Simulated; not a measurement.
# VB, BLYP: a self-consistent calculation at fixed positions

Program: an electronic-structure code (development build), plane waves with its own PAW datasets. The cell is a known structure type with other elements put in, at an estimated volume. It was generated, and needn't be a real material.

## Input

Lengths are in Å, energies in eV and positions fractional. Keys for the starting density, mixing and convergence are left out.

```yaml
crystal:
  lattice:
    - [0.0, 1.999412, 1.999412]
    - [1.999412, 0.0, 1.999412]
    - [1.999412, 1.999412, 0.0]
  atoms:
    - { symbol: V, position: [0.0, 0.0, 0.0] }
    - { symbol: B, position: [0.5, 0.5, 0.5] }
kpoints:
  mp_grid: { grid: [8, 8, 8], shift: [0.0, 0.0, 0.0] }
magnetization:
  spin_polarized: false
scf:
  occupations: { method: cold, width: 0.0982 }
  lower_state_search: "off"
hamiltonian:
  pseudopotentials: { kind: paw }
  xc: blyp
basis:
  ecutwfc: 420
```

## Result

- Free energy: -3075.1315 eV per cell, -1537.5658 eV per atom (its zero depends on the PAW datasets)
- Energy extrapolated to zero smearing: -3075.1316 eV per cell
- Valence electrons: 16
- k-points at the start of the run: 29
- Spin: not polarised

Electrons near each atom are the smooth valence density's integral over a sphere (radii in Å: V 1.40, B 1.15). The spheres may overlap, only waves up to 11 Å⁻¹ are summed, and the values aren't ionic charges.

| Atom | Electrons |
|---|---|
| V 1 | 13.66 |
| B 2 | 3.71 |

Long-wave Fourier components of the smooth valence density, as the integral over the cell of the density times exp(-iG·r), in electrons:

| h k l | d, Å | Re | Im |
|---|---|---|---|
| 0 1 0 | 2.309 | 5.77 | 0.00 |
| 1 0 0 | 2.309 | 5.77 | 0.00 |
| 0 0 1 | 2.309 | 5.77 | 0.00 |
| 1 1 1 | 2.309 | 5.77 | 0.00 |
| 1 1 0 | 1.999 | 6.29 | 0.00 |
| 0 1 1 | 1.999 | 6.29 | 0.00 |
| 1 0 1 | 1.999 | 6.29 | 0.00 |
| 1 -1 0 | 1.414 | 3.34 | 0.00 |
| 0 1 -1 | 1.414 | 3.34 | 0.00 |
| 1 0 -1 | 1.414 | 3.34 | 0.00 |
| 1 2 1 | 1.414 | 3.34 | 0.00 |
| 2 1 1 | 1.414 | 3.34 | 0.00 |
| 1 1 2 | 1.414 | 3.34 | 0.00 |
| 1 2 0 | 1.206 | 2.36 | 0.00 |

This state isn't known to be the ground state.
